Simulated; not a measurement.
# Li2AgPb, r2SCAN with spin-orbit coupling: a self-consistent calculation at fixed positions

Program: an electronic-structure code (development build), plane waves with its own PAW datasets. The cell is a known structure type with other elements put in, at an estimated volume. It was generated, and needn't be a real material.

## Input

Lengths are in Å, energies in eV and positions fractional. Keys for the starting density, mixing and convergence are left out.

```yaml
crystal:
  lattice:
    - [0.0, 3.359973, 3.359973]
    - [3.359973, 0.0, 3.359973]
    - [3.359973, 3.359973, 0.0]
  atoms:
    - { symbol: Li, position: [0.5, 0.5, 0.5] }
    - { symbol: Ag, position: [0.75, 0.75, 0.75] }
    - { symbol: Li, position: [0.25, 0.25, 0.25] }
    - { symbol: Pb, position: [0.0, 0.0, 0.0] }
kpoints:
  mp_grid: { grid: [5, 5, 5], shift: [0.0, 0.0, 0.0] }
magnetization:
  noncollinear: true
  spin_orbit: true
scf:
  occupations: { method: fermi_dirac }
hamiltonian:
  pseudopotentials: { kind: paw_fr }
  xc: r2scan
basis:
  ecutwfc: 500
```

## Result

- Free energy: -19895.2863 eV per cell, -4973.8216 eV per atom (its zero depends on the PAW datasets)
- Energy extrapolated to zero smearing: -19895.2664 eV per cell
- Valence electrons: 39
- k-points at the start of the run: 10
- Spin: spinor wavefunctions, with every site's spin moment under 0.01 μB

Electrons near each atom are the smooth valence density's integral over a sphere (radii in Å: Li 1.40, Ag 1.40, Pb 1.40). The spheres may overlap, only waves up to 11 Å⁻¹ are summed, and the values aren't ionic charges.

| Atom | Electrons |
|---|---|
| Li 1 | 2.55 |
| Ag 2 | 18.09 |
| Li 3 | 2.61 |
| Pb 4 | 12.17 |

Long-wave Fourier components of the smooth valence density, as the integral over the cell of the density times exp(-iG·r), in electrons:

| h k l | d, Å | Re | Im |
|---|---|---|---|
| 0 0 1 | 3.880 | 7.35 | 12.6 |
| 0 1 0 | 3.880 | 7.35 | 12.6 |
| 1 0 0 | 3.880 | 7.35 | 12.6 |
| 1 1 1 | 3.880 | 7.35 | -12.6 |
| 0 1 1 | 3.360 | -5.25 | 0.00 |
| 1 0 1 | 3.360 | -5.25 | 0.00 |
| 1 1 0 | 3.360 | -5.25 | 0.00 |
| 0 1 -1 | 2.376 | 19.0 | 0.00 |
| 1 0 -1 | 2.376 | 19.0 | 0.00 |
| 1 1 2 | 2.376 | 19.0 | 0.00 |
| 1 2 1 | 2.376 | 19.0 | 0.00 |
| 1 -1 0 | 2.376 | 19.0 | 0.00 |
| 2 1 1 | 2.376 | 19.0 | 0.00 |
| 1 2 2 | 2.026 | 2.82 | 6.99 |

This state isn't known to be the ground state.
